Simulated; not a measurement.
# Ni2C2O6, a composed functional: a self-consistent calculation at fixed positions

Program: an electronic-structure code (development build), plane waves with its own PAW datasets. The cell is a slab in vacuum. It was generated, and needn't be a real material.

## Input

Lengths are in Å, energies in eV and positions fractional. Keys for the starting density, mixing and convergence are left out.

```yaml
crystal:
  lattice:
    - [5.797994, 0.0, 0.0]
    - [2.078256, -4.201269, 0.0]
    - [0.0, 0.0, 20.01387267]
  atoms:
    - { symbol: Ni, position: [0.972906, 0.957784, 0.43987587] }
    - { symbol: Ni, position: [0.387668, 0.255792, 0.5279577] }
    - { symbol: C, position: [0.688458, 0.617229, 0.47196449] }
    - { symbol: C, position: [0.122157, 0.881006, 0.57464709] }
    - { symbol: O, position: [0.737745, 0.40663, 0.42470541] }
    - { symbol: O, position: [0.6156, 0.482688, 0.52795117] }
    - { symbol: O, position: [0.650667, 0.884444, 0.47799655] }
    - { symbol: O, position: [0.212253, 0.483631, 0.43676027] }
    - { symbol: O, position: [0.139754, 0.971465, 0.52272223] }
    - { symbol: O, position: [0.111512, 0.613601, 0.57529459] }
kpoints:
  mp_grid: { grid: [4, 4, 1], shift: [0.0, 0.5, 0.0] }
magnetization:
  spin_polarized: false
scf:
  occupations: { method: methfessel_paxton, width: 0.0268 }
  lower_state_search: "off"
hamiltonian:
  pseudopotentials: { kind: paw }
  xc:
    exchange: { pbe: { weight: 1.0, kappa: 0.96, mu: 0.1174 } }
    correlation: pbe
efield:
  axis: 3
  dipole_correction: true
basis:
  ecutwfc: 420
```

## Result

- Free energy: -15428.6668 eV per cell, -1542.8667 eV per atom (its zero depends on the PAW datasets)
- Energy extrapolated to zero smearing: -15428.6669 eV per cell
- Valence electrons: 80
- k-points at the start of the run: 8
- Spin: not polarised

Electrons near each atom are the smooth valence density's integral over a sphere (radii in Å: Ni 1.38, C 1.06, O 0.95). The spheres may overlap, only waves up to 11 Å⁻¹ are summed, and the values aren't ionic charges.

| Atom | Electrons |
|---|---|
| Ni 1 | 17.50 |
| Ni 2 | 17.44 |
| C 3 | 5.88 |
| C 4 | 5.67 |
| O 5 | 5.85 |
| O 6 | 5.69 |
| O 7 | 6.07 |
| O 8 | 5.34 |
| O 9 | 6.10 |
| O 10 | 5.86 |

Long-wave Fourier components of the smooth valence density, as the integral over the cell of the density times exp(-iG·r), in electrons:

| h k l | d, Å | Re | Im |
|---|---|---|---|
| 0 0 1 | 20.014 | -75.3 | -3.62 |
| 0 0 2 | 10.007 | 62.3 | 6.35 |
| 0 0 3 | 6.671 | -44.0 | -7.46 |
| 1 0 0 | 5.197 | 5.94 | -6.54 |
| 1 0 1 | 5.030 | 2.49 | 1.38 |
| 1 0 -1 | 5.030 | -11.1 | 11.0 |
| 0 0 4 | 5.003 | 24.1 | 6.53 |
| 1 0 2 | 4.612 | -12.4 | 4.03 |
| 1 0 -2 | 4.612 | 12.1 | -14.5 |
| 1 1 0 | 4.341 | 10.1 | 16.6 |
| 1 1 1 | 4.242 | -9.98 | -19.9 |
| 1 1 -1 | 4.242 | -7.50 | -11.0 |
| 0 1 0 | 4.201 | 4.26 | -3.82 |
| 0 1 1 | 4.112 | -3.47 | 1.42 |

This state isn't known to be the ground state. Spin polarisation was switched off, and a magnetic state may lie much lower.
